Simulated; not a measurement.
# Al2CSe4, r2SCAN: a self-consistent calculation at fixed positions

Program: an electronic-structure code (development build), plane waves with its own PAW datasets. The cell is a known structure type with other elements put in, then strained and with its atoms displaced. It was generated, and needn't be a real material.

## Input

Lengths are in Å, energies in eV and positions fractional. Keys for the starting density, mixing and convergence are left out.

```yaml
crystal:
  lattice:
    - [0.007665, 5.482886, 0.051024]
    - [5.472856, 0.007665, -0.042619]
    - [2.7801, 2.69758, -5.131188]
  atoms:
    - { symbol: Al, position: [0.441911, 0.493936, 0.065867] }
    - { symbol: C, position: [0.046463, 0.976119, 0.983157] }
    - { symbol: Al, position: [0.756121, 0.208607, 0.506824] }
    - { symbol: Se, position: [0.385081, 0.424053, 0.712103] }
    - { symbol: Se, position: [0.604724, 0.061461, 0.277305] }
    - { symbol: Se, position: [0.844564, 0.854694, 0.699148] }
    - { symbol: Se, position: [0.148154, 0.638813, 0.229736] }
kpoints:
  mp_grid: { grid: [4, 4, 4], shift: [0.0, 0.5, 0.5] }
magnetization:
  spin_polarized: false
scf:
  occupations: { method: fermi_dirac }
  lower_state_search: "off"
hamiltonian:
  pseudopotentials: { kind: paw }
  xc: r2scan
basis:
  ecutwfc: 500
```

## Result

- Free energy: -23241.0529 eV per cell, -3320.1504 eV per atom (its zero depends on the PAW datasets)
- Energy extrapolated to zero smearing: -23241.0463 eV per cell
- Valence electrons: 74
- k-points at the start of the run: 32
- Spin: not polarised

Electrons near each atom are the smooth valence density's integral over a sphere (radii in Å: Al 1.40, C 1.06, Se 1.40). The spheres may overlap, only waves up to 11 Å⁻¹ are summed, and the values aren't ionic charges.

| Atom | Electrons |
|---|---|
| Al 1 | 2.82 |
| C 2 | 3.14 |
| Al 3 | 2.74 |
| Se 4 | 14.96 |
| Se 5 | 15.05 |
| Se 6 | 15.34 |
| Se 7 | 15.49 |

Long-wave Fourier components of the smooth valence density, as its integral over the cell times exp(-iG·r), in electrons:

| h k l | d, Å | Re | Im |
|---|---|---|---|
| 0 0 1 | 5.134 | -5.15 | -0.83 |
| 1 0 0 | 4.874 | -3.57 | -0.20 |
| 0 1 1 | 4.861 | -0.65 | -4.51 |
| 1 0 1 | 4.799 | -0.24 | -6.22 |
| 0 1 0 | 4.798 | 2.17 | 8.76 |
| 1 1 1 | 3.879 | 4.42 | -3.10 |
| 1 -1 0 | 3.867 | 2.48 | 7.49 |
| 1 -1 -1 | 3.126 | -3.15 | -45.1 |
| 1 1 0 | 3.098 | 0.77 | 41.7 |
| 1 1 2 | 3.092 | 15.7 | -39.4 |
| 1 -1 1 | 3.054 | -2.23 | 40.2 |
| 1 0 -1 | 2.928 | 7.70 | -4.76 |
| 0 1 2 | 2.922 | 8.53 | -0.35 |
| 0 1 -1 | 2.882 | -1.73 | 6.21 |

This state isn't known to be the ground state.
